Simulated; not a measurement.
# I6Rb2NaTb, PBE: a self-consistent calculation at fixed positions

Program: an electronic-structure code (development build), plane waves with its own PAW datasets. The cell is a known structure type with other elements put in, then strained and with its atoms displaced. It was generated, and needn't be a real material.

## Input

Lengths are in Å, energies in eV and positions fractional. Keys for the starting density, mixing and convergence are left out.

```yaml
crystal:
  lattice:
    - [0.10517, 5.592305, 5.730425]
    - [5.924225, 0.090484, 5.74511]
    - [6.094809, 5.777575, -0.0801]
  atoms:
    - { symbol: I, position: [0.753477, 0.249198, 0.250557] }
    - { symbol: I, position: [0.239943, 0.747852, 0.25512] }
    - { symbol: I, position: [0.248118, 0.740314, 0.760178] }
    - { symbol: I, position: [0.749732, 0.248069, 0.749837] }
    - { symbol: I, position: [0.249668, 0.244068, 0.751955] }
    - { symbol: I, position: [0.753498, 0.748965, 0.247504] }
    - { symbol: Rb, position: [0.254212, 0.245645, 0.247532] }
    - { symbol: Rb, position: [0.750617, 0.756002, 0.750819] }
    - { symbol: Na, position: [0.502127, 0.49592, 0.500164] }
    - { symbol: Tb, position: [0.006186, 0.998098, 0.004988] }
kpoints:
  mp_grid: { grid: [3, 3, 3], shift: [0.5, 0.5, 0.0] }
magnetization:
  spin_polarized: false
scf:
  occupations: { method: fermi_dirac }
  lower_state_search: "off"
hamiltonian:
  pseudopotentials: { kind: paw }
  xc: pbe
basis:
  ecutwfc: 420
```

## Result

- Free energy: -63049.8916 eV per cell, -6304.9892 eV per atom (its zero depends on the PAW datasets)
- Energy extrapolated to zero smearing: -63049.4450 eV per cell
- Valence electrons: 148
- k-points at the start of the run: 14
- Spin: not polarised

Electrons near each atom are the smooth valence density's integral over a sphere (radii in Å: I 1.40, Rb 1.40, Na 1.40, Tb 1.40). The spheres may overlap, only waves up to 11 Å⁻¹ are summed, and the values aren't ionic charges.

| Atom | Electrons |
|---|---|
| I 1 | 15.17 |
| I 2 | 15.22 |
| I 3 | 15.16 |
| I 4 | 15.19 |
| I 5 | 15.20 |
| I 6 | 15.18 |
| Rb 7 | 7.43 |
| Rb 8 | 7.43 |
| Na 9 | 8.43 |
| Tb 10 | 16.99 |

Long-wave Fourier components of the smooth valence density, as its integral over the cell times exp(-iG·r), in electrons:

| h k l | d, Å | Re | Im |
|---|---|---|---|
| 0 0 1 | 6.850 | 9.56 | -0.52 |
| 1 1 1 | 6.724 | 8.45 | -0.99 |
| 0 1 0 | 6.589 | 8.55 | -0.03 |
| 1 0 0 | 6.562 | 10.1 | -0.48 |
| 0 1 1 | 5.952 | 39.6 | 0.52 |
| 1 1 0 | 5.777 | 39.3 | 1.73 |
| 1 0 1 | 5.634 | 39.2 | -2.96 |
| 1 1 2 | 4.192 | 7.42 | -0.28 |
| 1 0 -1 | 4.167 | 7.43 | 0.34 |
| 1 2 1 | 4.124 | 7.40 | -1.14 |
| 0 1 -1 | 4.067 | 7.28 | 1.14 |
| 2 1 1 | 4.001 | 7.31 | -3.63 |
| 1 -1 0 | 3.998 | 7.30 | -1.45 |
| 0 1 2 | 3.626 | 4.27 | -0.80 |

This state isn't known to be the ground state.
